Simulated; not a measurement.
# LaRbO2, r2SCAN: a self-consistent calculation at fixed positions

Program: an electronic-structure code (development build), plane waves with its own PAW datasets. The cell matches entry 1534328 of the Crystallography Open Database, at 1.005 times its volume per atom.

## Input

Lengths are in Å, energies in eV and positions fractional. Keys for the starting density, mixing and convergence are left out.

```yaml
crystal:
  lattice:
    - [3.745037, 0.0, 0.0]
    - [-1.872519, 3.243299, 0.0]
    - [0.0, -2.162196, 6.557241]
  atoms:
    - { symbol: La, position: [0.5, 0.0, 0.5] }
    - { symbol: Rb, position: [0.0, 0.0, 0.0] }
    - { symbol: O, position: [0.22, 0.44, 0.66] }
    - { symbol: O, position: [0.78, 0.56, 0.34] }
kpoints:
  mp_grid: { grid: [6, 6, 3], shift: [0.0, 0.5, 0.5] }
magnetization:
  spin_polarized: false
scf:
  occupations: { method: fermi_dirac }
  lower_state_search: "off"
hamiltonian:
  pseudopotentials: { kind: paw }
  xc: r2scan
basis:
  ecutwfc: 500
```

## Result

- Free energy: -10685.7370 eV per cell, -2671.4343 eV per atom (its zero depends on the PAW datasets)
- Energy extrapolated to zero smearing: -10685.7370 eV per cell
- Valence electrons: 32
- k-points at the start of the run: 33
- Spin: not polarised

Electrons near each atom are the smooth valence density's integral over a sphere (radii in Å: La 1.40, Rb 1.40, O 0.95). The spheres may overlap, only waves up to 11 Å⁻¹ are summed, and the values aren't ionic charges.

| Atom | Electrons |
|---|---|
| La 1 | 8.34 |
| Rb 2 | 7.48 |
| O 3 | 5.68 |
| O 4 | 5.68 |

Long-wave Fourier components of the smooth valence density, as its integral over the cell times exp(-iG·r), in electrons:

| h k l | d, Å | Re | Im |
|---|---|---|---|
| 0 0 1 | 6.557 | -7.59 | 0.00 |
| 0 0 2 | 3.279 | 5.06 | 0.00 |
| 0 1 -1 | 3.200 | 1.85 | 0.00 |
| 1 -1 0 | 3.200 | 1.85 | 0.00 |
| 1 0 0 | 3.200 | 1.85 | 0.00 |
| 0 1 0 | 3.080 | -0.21 | 0.00 |
| 1 0 -1 | 3.080 | -0.21 | 0.00 |
| 1 -1 1 | 3.080 | -0.21 | 0.00 |
| 0 1 -2 | 2.708 | 13.3 | 0.00 |
| 1 -1 -1 | 2.708 | 13.3 | 0.00 |
| 1 0 1 | 2.708 | 13.3 | 0.00 |
| 0 1 1 | 2.503 | 6.66 | 0.00 |
| 1 0 -2 | 2.503 | 6.66 | 0.00 |
| 1 -1 2 | 2.503 | 6.66 | 0.00 |

This state isn't known to be the ground state.
